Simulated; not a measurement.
# CeRh2Al5, PBE +U: a self-consistent calculation at fixed positions

Program: an electronic-structure code (development build), plane waves with its own PAW datasets. The cell is a known structure type with other elements put in, then strained and with its atoms displaced. It was generated, and needn't be a real material.

## Input

Lengths are in Å, energies in eV and positions fractional. Keys for the starting density, mixing and convergence are left out.

```yaml
crystal:
  lattice:
    - [-0.001401, 0.045282, 4.036415]
    - [3.636317, -4.921009, 1.962668]
    - [3.515343, 4.831383, -1.965129]
  atoms:
    - { symbol: Ce, position: [0.978712, 0.999885, 0.000813], spin: 1.0 }
    - { symbol: Rh, position: [0.732905, 0.720735, 0.264164], spin: 1.0 }
    - { symbol: Rh, position: [0.212252, 0.266472, 0.740556], spin: 1.0 }
    - { symbol: Al, position: [0.375307, 0.805645, 0.503272] }
    - { symbol: Al, position: [0.67263, 0.138278, 0.452543] }
    - { symbol: Al, position: [0.675027, 0.522011, 0.861566] }
    - { symbol: Al, position: [0.296574, 0.490651, 0.157016] }
    - { symbol: Al, position: [0.948812, 0.517104, 0.509574] }
kpoints:
  mp_grid: { grid: [5, 3, 3], shift: [0.5, 0.0, 0.5] }
magnetization:
  spin_polarized: true
scf:
  occupations: { method: fermi_dirac, width: 0.1497 }
hamiltonian:
  pseudopotentials: { kind: paw }
  xc: pbe
  hubbard:
    sites: [{ species: Ce, l: f, u_eff: 2.23 }]
    projectors: all-electron-ortho-atomic
basis:
  ecutwfc: 420
```

## Result

- Free energy: -22072.8511 eV per cell, -2759.1064 eV per atom (its zero depends on the PAW datasets)
- Energy extrapolated to zero smearing: -22072.7262 eV per cell
- Valence electrons: 61
- k-points at the start of the run: 23
- Spin: collinear
- Total spin moment of the cell: about 1.0 μB

Electrons near each atom are the smooth valence density's integral over a sphere (radii in Å: Ce 1.40, Rh 1.40, Al 1.40). The spheres may overlap, only waves up to 11 Å⁻¹ are summed, and the values aren't ionic charges. The spin moments are the program's own, from other spheres that don't overlap.

| Atom | Electrons | Spin moment, μB |
|---|---|---|
| Ce 1 | 9.27 | 0.98 |
| Rh 2 | 16.96 | -0.01 |
| Rh 3 | 16.57 | -0.01 |
| Al 4 | 2.62 | 0.00 |
| Al 5 | 2.25 | 0.00 |
| Al 6 | 2.47 | 0.00 |
| Al 7 | 2.60 | 0.00 |
| Al 8 | 2.67 | 0.00 |

Eigenvalues of the Hubbard occupation matrices (spin up; spin down):

- Ce 1 4f: 0.01 0.01 0.01 0.01 0.01 0.02 0.97; 0.01 0.01 0.01 0.01 0.01 0.01 0.01

Long-wave Fourier components of the smooth valence density, as its integral over the cell times exp(-iG·r), in electrons:

| h k l | d, Å | Re | Im |
|---|---|---|---|
| 0 1 0 | 5.845 | 0.77 | 0.56 |
| 0 0 1 | 5.707 | 3.30 | -0.58 |
| 0 1 -1 | 4.897 | -20.9 | -1.65 |
| 1 0 0 | 3.761 | 6.75 | 1.59 |
| 1 1 -1 | 3.702 | 8.43 | 2.03 |
| 0 1 1 | 3.575 | 28.9 | 0.15 |
| 1 0 -1 | 3.515 | -17.2 | -4.22 |
| 1 1 0 | 3.514 | -17.6 | -4.54 |
| 0 2 -1 | 2.998 | 12.8 | 0.96 |
| 0 1 -2 | 2.942 | 10.6 | 0.48 |
| 0 2 0 | 2.922 | -14.8 | -1.97 |
| 1 -1 0 | 2.899 | 23.6 | 3.48 |
| 1 0 1 | 2.865 | 23.7 | 3.63 |
| 0 0 2 | 2.854 | -15.2 | 0.79 |

This state isn't known to be the ground state. An open f shell has many self-consistent states, and a run often ends in a higher one.
